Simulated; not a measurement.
# Ni2Cl4, r2SCAN: a self-consistent calculation at fixed positions

Program: an electronic-structure code (development build), plane waves with its own PAW datasets. The cell is a slab in vacuum. It was generated, and needn't be a real material.

## Input

Lengths are in Å, energies in eV and positions fractional. Keys for the starting density, mixing and convergence are left out.

```yaml
crystal:
  lattice:
    - [6.000115, 0.0, 0.0]
    - [-1.033608, -3.355321, 0.0]
    - [0.0, 0.0, 17.495778]
  atoms:
    - { symbol: Ni, position: [0.970247, 0.275704, 0.096874], spin: 2.0 }
    - { symbol: Ni, position: [0.849332, 0.628625, 0.255486], spin: -2.0 }
    - { symbol: Cl, position: [0.685797, 0.658132, 0.115439], spin: 0.0 }
    - { symbol: Cl, position: [0.620381, 0.085247, 0.317452], spin: 0.0 }
    - { symbol: Cl, position: [0.245873, 0.927805, 0.051949], spin: 0.0 }
    - { symbol: Cl, position: [0.244865, 0.291848, 0.216738], spin: 0.0 }
kpoints:
  mp_grid: { grid: [3, 5, 1], shift: [0.0, 0.0, 0.0] }
magnetization:
  spin_polarized: true
scf:
  occupations: { method: fermi_dirac }
hamiltonian:
  pseudopotentials: { kind: paw }
  xc: r2scan
basis:
  ecutwfc: 500
```

## Result

- Free energy: -16027.8460 eV per cell, -2671.3077 eV per atom (its zero depends on the PAW datasets)
- Energy extrapolated to zero smearing: -16027.8404 eV per cell
- Valence electrons: 64
- k-points at the start of the run: 8
- Spin: collinear
- Total spin moment of the cell: about 0.0 μB

Electrons near each atom are the smooth valence density's integral over a sphere (radii in Å: Ni 1.38, Cl 1.28). The spheres may overlap, only waves up to 11 Å⁻¹ are summed, and the values aren't ionic charges. The spin moments are the program's own, from other spheres that don't overlap.

| Atom | Electrons | Spin moment, μB |
|---|---|---|
| Ni 1 | 16.97 | 1.59 |
| Ni 2 | 16.78 | -1.61 |
| Cl 3 | 6.20 | 0.03 |
| Cl 4 | 6.17 | -0.12 |
| Cl 5 | 6.19 | 0.14 |
| Cl 6 | 6.11 | 0.00 |

Long-wave Fourier components of the smooth valence density, as its integral over the cell times exp(-iG·r), in electrons:

| h k l | d, Å | Re | Im |
|---|---|---|---|
| 0 0 1 | 17.496 | 24.2 | -47.6 |
| 0 0 2 | 8.748 | -15.4 | -23.1 |
| 0 0 3 | 5.832 | -0.41 | -2.75 |
| 1 0 0 | 5.734 | 19.3 | 13.7 |
| 1 0 1 | 5.449 | 27.2 | -15.8 |
| 1 0 -1 | 5.449 | -1.41 | 11.0 |
| 1 0 2 | 4.796 | -3.01 | -27.8 |
| 1 0 -2 | 4.796 | 0.03 | 1.97 |
| 0 0 4 | 4.374 | 2.68 | -19.3 |
| 1 0 3 | 4.089 | -12.0 | -3.79 |
| 1 0 -3 | 4.089 | 1.65 | 6.40 |
| 0 0 5 | 3.499 | -20.6 | -17.6 |
| 1 0 4 | 3.478 | 5.73 | -5.47 |
| 1 0 -4 | 3.478 | -6.53 | 8.23 |

This state isn't known to be the ground state.
